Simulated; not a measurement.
# Zn3Gd3Pd3, LDA +U: a self-consistent calculation at fixed positions

Program: an electronic-structure code (development build), plane waves with its own PAW datasets. The cell is disordered. It was generated, and needn't be a real material.

## Input

Lengths are in Å, energies in eV and positions fractional. Keys for the starting density, mixing and convergence are left out.

```yaml
crystal:
  lattice:
    - [6.493947, 0.009767, -0.53995]
    - [-0.04158, 6.414831, -0.418351]
    - [-0.245404, 0.354588, 4.799549]
  atoms:
    - { symbol: Zn, position: [0.69916, 0.275216, 0.640577] }
    - { symbol: Zn, position: [0.762897, 0.622506, 0.327004] }
    - { symbol: Zn, position: [0.435623, 0.488141, 0.090267] }
    - { symbol: Gd, position: [0.958401, 0.138136, 0.23657] }
    - { symbol: Gd, position: [0.453394, 0.04423, 0.185911] }
    - { symbol: Gd, position: [0.009937, 0.569896, 0.866749] }
    - { symbol: Pd, position: [0.308921, 0.277091, 0.657069] }
    - { symbol: Pd, position: [0.341695, 0.676675, 0.518071] }
    - { symbol: Pd, position: [0.675698, 0.885549, 0.728002] }
kpoints:
  mp_grid: { grid: [3, 3, 4], shift: [0.0, 0.0, 0.0] }
magnetization:
  spin_polarized: false
scf:
  occupations: { method: fermi_dirac }
hamiltonian:
  pseudopotentials: { kind: paw }
  xc: lda
  hubbard:
    projectors: all-electron-ortho-atomic
    sites:
      - { species: Gd, l: f, u_eff: 4.32 }
      - { species: Pd, l: d, u_eff: 1.29 }
basis:
  ecutwfc: 420
```

## Result

- Free energy: -57627.8932 eV per cell, -6403.0992 eV per atom (its zero depends on the PAW datasets)
- Energy extrapolated to zero smearing: -57627.7931 eV per cell
- Valence electrons: 144
- k-points at the start of the run: 19
- Spin: not polarised

Electrons near each atom are the smooth valence density's integral over a sphere (radii in Å: Zn 1.40, Gd 1.40, Pd 1.40). The spheres may overlap, only waves up to 11 Å⁻¹ are summed, and the values aren't ionic charges.

| Atom | Electrons |
|---|---|
| Zn 1 | 11.37 |
| Zn 2 | 11.26 |
| Zn 3 | 11.35 |
| Gd 4 | 15.90 |
| Gd 5 | 15.97 |
| Gd 6 | 15.95 |
| Pd 7 | 17.38 |
| Pd 8 | 17.27 |
| Pd 9 | 17.32 |

Eigenvalues of the Hubbard occupation matrices (for one spin):

- Gd 4 4f: 0.00 0.00 0.00 0.97 0.97 0.98 0.98
- Gd 5 4f: 0.00 0.00 0.00 0.96 0.97 0.97 0.98
- Gd 6 4f: 0.00 0.00 0.00 0.96 0.97 0.97 0.98
- Pd 7 4d: 0.93 0.94 0.95 0.96 0.97
- Pd 8 4d: 0.93 0.94 0.95 0.96 0.97
- Pd 9 4d: 0.93 0.94 0.95 0.96 0.96

Long-wave Fourier components of the smooth valence density, as its integral over the cell times exp(-iG·r), in electrons:

| h k l | d, Å | Re | Im |
|---|---|---|---|
| 1 0 0 | 6.458 | -19.1 | 1.25 |
| 0 1 0 | 6.428 | -7.30 | -4.29 |
| 0 0 1 | 4.776 | -11.9 | 6.10 |
| 1 1 0 | 4.560 | -15.0 | 9.70 |
| 1 -1 0 | 4.552 | -0.93 | 14.9 |
| 1 0 -1 | 4.111 | 10.5 | 3.05 |
| 0 1 1 | 3.850 | -3.25 | -12.4 |
| 0 1 -1 | 3.817 | 2.83 | 7.74 |
| 1 0 1 | 3.617 | 9.17 | 0.74 |
| 1 -1 -1 | 3.474 | 2.95 | -0.60 |
| 1 1 -1 | 3.453 | 13.8 | 23.2 |
| 2 0 0 | 3.229 | -0.94 | 22.8 |
| 0 2 0 | 3.214 | -1.93 | -23.8 |
| 1 1 1 | 3.163 | -34.6 | -10.8 |

This state isn't known to be the ground state.
